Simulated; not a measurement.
# Mg2In4S8, PBE: a self-consistent calculation at fixed positions

Program: an electronic-structure code (development build), plane waves with its own PAW datasets. The cell is a slab in vacuum. It was generated, and needn't be a real material.

## Input

Lengths are in Å, energies in eV and positions fractional. Keys for the starting density, mixing and convergence are left out.

```yaml
crystal:
  lattice:
    - [7.70341, 0.0, 0.0]
    - [3.921048, -6.697105, 0.0]
    - [0.0, 0.0, 19.30466251]
  atoms:
    - { symbol: Mg, position: [0.180638, 0.126094, 0.4711853] }
    - { symbol: Mg, position: [0.504652, 0.461036, 0.58176512] }
    - { symbol: In, position: [0.677439, 0.641501, 0.36527815] }
    - { symbol: In, position: [0.694795, 0.100457, 0.37926466] }
    - { symbol: In, position: [0.798308, 0.824048, 0.5343803] }
    - { symbol: In, position: [0.110071, 0.694035, 0.37127957] }
    - { symbol: S, position: [0.664403, 0.617775, 0.62814038] }
    - { symbol: S, position: [0.012072, 0.501852, 0.43918114] }
    - { symbol: S, position: [0.535379, 0.471666, 0.45627277] }
    - { symbol: S, position: [0.509002, 0.955051, 0.45368621] }
    - { symbol: S, position: [0.666558, 0.095894, 0.62504549] }
    - { symbol: S, position: [0.963471, 0.993368, 0.44951241] }
    - { symbol: S, position: [0.186808, 0.63447, 0.62541511] }
    - { symbol: S, position: [0.148255, 0.129763, 0.63472185] }
kpoints:
  mp_grid: { grid: [3, 3, 1], shift: [0.5, 0.0, 0.0] }
magnetization:
  spin_polarized: false
scf:
  occupations: { method: fermi_dirac }
hamiltonian:
  pseudopotentials: { kind: paw }
  xc: pbe
basis:
  ecutwfc: 420
```

## Result

- Free energy: -33453.5780 eV per cell, -2389.5413 eV per atom (its zero depends on the PAW datasets)
- Energy extrapolated to zero smearing: -33453.3280 eV per cell
- Valence electrons: 120
- k-points at the start of the run: 5
- Spin: not polarised

Electrons near each atom are the smooth valence density's integral over a sphere (radii in Å: Mg 1.40, In 1.40, S 1.32). The spheres may overlap, only waves up to 11 Å⁻¹ are summed, and the values aren't ionic charges.

| Atom | Electrons |
|---|---|
| Mg 1 | 9.03 |
| Mg 2 | 9.27 |
| In 3 | 11.34 |
| In 4 | 11.50 |
| In 5 | 11.30 |
| In 6 | 11.44 |
| S 7 | 5.01 |
| S 8 | 5.36 |
| S 9 | 5.18 |
| S 10 | 5.45 |
| S 11 | 5.04 |
| S 12 | 5.53 |
| S 13 | 5.01 |
| S 14 | 4.74 |

Long-wave Fourier components of the smooth valence density, as its integral over the cell times exp(-iG·r), in electrons:

| h k l | d, Å | Re | Im |
|---|---|---|---|
| 0 0 1 | 19.305 | -95.9 | -11.9 |
| 0 0 2 | 9.652 | 40.1 | 17.3 |
| 1 1 0 | 6.708 | 0.45 | 12.8 |
| 0 1 0 | 6.697 | 1.01 | 15.9 |
| 1 0 0 | 6.648 | -2.24 | 18.7 |
| 0 0 3 | 6.435 | 11.5 | -14.2 |
| 1 1 1 | 6.336 | 4.82 | -7.22 |
| 1 1 -1 | 6.336 | -3.16 | -12.4 |
| 0 1 1 | 6.327 | 4.45 | -12.8 |
| 0 1 -1 | 6.327 | -10.1 | -9.47 |
| 1 0 1 | 6.286 | 7.91 | -19.0 |
| 1 0 -1 | 6.286 | -5.00 | -9.38 |
| 1 1 2 | 5.508 | -7.88 | -1.93 |
| 1 1 -2 | 5.508 | -0.42 | 6.61 |

This state isn't known to be the ground state.
